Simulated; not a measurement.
# Sm2Ni2Cl7Br, r2SCAN: a self-consistent calculation at fixed positions

Program: an electronic-structure code (development build), plane waves with its own PAW datasets. The cell is a crystal's, with a point defect. It was generated, and needn't be a real material.

## Input

Lengths are in Å, energies in eV and positions fractional. Keys for the starting density, mixing and convergence are left out.

```yaml
crystal:
  lattice:
    - [4.834779, -0.025294, 0.004822]
    - [2.465515, -9.329066, 0.000788]
    - [-0.007784, -0.001377, -7.808335]
  atoms:
    - { symbol: Sm, position: [0.373551, 0.217792, 0.745988] }
    - { symbol: Sm, position: [0.633456, 0.785397, 0.241586] }
    - { symbol: Ni, position: [0.692358, 0.578991, 0.740917] }
    - { symbol: Ni, position: [0.279073, 0.454076, 0.264918] }
    - { symbol: Cl, position: [0.176641, 0.617571, 0.932893] }
    - { symbol: Cl, position: [0.824455, 0.35244, 0.463175] }
    - { symbol: Cl, position: [0.789937, 0.386475, 0.047316] }
    - { symbol: Br, position: [0.195419, 0.642509, 0.561345] }
    - { symbol: Cl, position: [0.55103, 0.849176, 0.740901] }
    - { symbol: Cl, position: [0.435797, 0.13625, 0.257459] }
    - { symbol: Cl, position: [0.018022, 0.008965, 0.988652] }
    - { symbol: Cl, position: [0.982755, 0.022213, 0.5119] }
kpoints:
  mp_grid: { grid: [4, 2, 3], shift: [0.5, 0.0, 0.0] }
magnetization:
  spin_polarized: false
scf:
  occupations: { method: gaussian, width: 0.0339 }
  lower_state_search: standard
hamiltonian:
  pseudopotentials: { kind: paw }
  xc: r2scan
basis:
  ecutwfc: 500
```

## Result

- Free energy: -38582.1273 eV per cell, -3215.1773 eV per atom (its zero depends on the PAW datasets)
- Energy extrapolated to zero smearing: -38582.1116 eV per cell
- Valence electrons: 124
- k-points at the start of the run: 12
- Spin: not polarised

Electrons near each atom are the smooth valence density's integral over a sphere (radii in Å: Sm 1.40, Ni 1.38, Cl 1.28, Br 1.40). The spheres may overlap, only waves up to 11 Å⁻¹ are summed, and the values aren't ionic charges.

| Atom | Electrons |
|---|---|
| Sm 1 | 13.39 |
| Sm 2 | 13.42 |
| Ni 3 | 16.83 |
| Ni 4 | 16.72 |
| Cl 5 | 6.12 |
| Cl 6 | 6.12 |
| Cl 7 | 6.12 |
| Br 8 | 5.98 |
| Cl 9 | 6.13 |
| Cl 10 | 6.09 |
| Cl 11 | 6.10 |
| Cl 12 | 6.10 |

Long-wave Fourier components of the smooth valence density, as its integral over the cell times exp(-iG·r), in electrons:

| h k l | d, Å | Re | Im |
|---|---|---|---|
| 0 1 0 | 9.316 | -22.0 | 2.13 |
| 0 0 1 | 7.808 | -2.82 | 2.56 |
| 0 1 1 | 5.985 | -1.88 | 2.41 |
| 0 1 -1 | 5.983 | 2.83 | 1.41 |
| 1 1 0 | 4.691 | -13.3 | -1.51 |
| 1 0 0 | 4.668 | -15.7 | -0.20 |
| 0 2 0 | 4.658 | 7.54 | -6.16 |
| 1 1 -1 | 4.025 | -18.8 | -2.01 |
| 1 1 1 | 4.018 | 17.8 | 0.73 |
| 1 0 -1 | 4.010 | 11.6 | 2.01 |
| 1 0 1 | 4.003 | -10.5 | -1.56 |
| 0 2 1 | 4.001 | 27.7 | -4.22 |
| 0 2 -1 | 4.000 | -24.5 | 5.42 |
| 0 0 2 | 3.904 | -36.1 | -0.64 |

This state isn't known to be the ground state.
